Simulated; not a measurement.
# Cs2Cl6Mo, a composed functional: a self-consistent calculation at fixed positions

Program: an electronic-structure code (development build), plane waves with its own PAW datasets. The cell is a known structure type with other elements put in, then strained and with its atoms displaced. It was generated, and needn't be a real material.

## Input

Lengths are in Å, energies in eV and positions fractional. Keys for the starting density, mixing and convergence are left out.

```yaml
crystal:
  lattice:
    - [0.204342, 5.023799, 5.116095]
    - [5.07785, 0.098949, 5.221488]
    - [5.158102, 5.209444, 0.018697]
  atoms:
    - { symbol: Cs, position: [0.24677, 0.307418, 0.176632] }
    - { symbol: Cs, position: [0.734479, 0.776111, 0.736096] }
    - { symbol: Cl, position: [0.724293, 0.216122, 0.267695] }
    - { symbol: Cl, position: [0.26296, 0.787934, 0.19687] }
    - { symbol: Cl, position: [0.247205, 0.758906, 0.763256] }
    - { symbol: Cl, position: [0.747844, 0.255795, 0.772102] }
    - { symbol: Cl, position: [0.23335, 0.232348, 0.790666] }
    - { symbol: Cl, position: [0.743339, 0.787696, 0.213908] }
    - { symbol: Mo, position: [0.012792, 0.003436, 0.020444] }
kpoints:
  mp_grid: { grid: [3, 3, 3], shift: [0.5, 0.0, 0.0] }
magnetization:
  spin_polarized: false
scf:
  occupations: { method: fermi_dirac }
  lower_state_search: "off"
hamiltonian:
  pseudopotentials: { kind: paw }
  xc: { exchange: rpw86, correlation: lyp }
basis:
  ecutwfc: 420
```

## Result

- Free energy: -23027.0960 eV per cell, -2558.5662 eV per atom (its zero depends on the PAW datasets)
- Energy extrapolated to zero smearing: -23026.9268 eV per cell
- Valence electrons: 74
- k-points at the start of the run: 14
- Spin: not polarised

Electrons near each atom are the smooth valence density's integral over a sphere (radii in Å: Cs 1.40, Cl 1.28, Mo 1.40). The spheres may overlap, only waves up to 11 Å⁻¹ are summed, and the values aren't ionic charges.

| Atom | Electrons |
|---|---|
| Cs 1 | 6.69 |
| Cs 2 | 6.67 |
| Cl 3 | 6.26 |
| Cl 4 | 6.36 |
| Cl 5 | 6.22 |
| Cl 6 | 6.21 |
| Cl 7 | 6.28 |
| Cl 8 | 6.21 |
| Mo 9 | 12.64 |

Long-wave Fourier components of the smooth valence density, as the integral over the cell of the density times exp(-iG·r), in electrons:

| h k l | d, Å | Re | Im |
|---|---|---|---|
| 1 1 1 | 5.990 | 13.5 | -2.33 |
| 0 0 1 | 5.960 | 19.2 | -0.47 |
| 0 1 0 | 5.831 | 15.0 | -0.12 |
| 1 0 0 | 5.673 | 9.83 | -0.84 |
| 1 1 0 | 5.158 | 10.1 | 1.07 |
| 1 0 1 | 5.061 | 10.7 | -6.18 |
| 0 1 1 | 5.009 | 10.0 | -2.84 |
| 1 1 2 | 3.665 | 7.45 | -0.58 |
| 0 1 -1 | 3.645 | 8.16 | 0.76 |
| 1 2 1 | 3.639 | 8.36 | -6.32 |
| 2 1 1 | 3.580 | 7.35 | -0.08 |
| 1 0 -1 | 3.549 | 7.84 | -4.63 |
| 1 -1 0 | 3.463 | 7.36 | 2.05 |
| 2 2 1 | 3.119 | 8.00 | -1.76 |

This state isn't known to be the ground state.
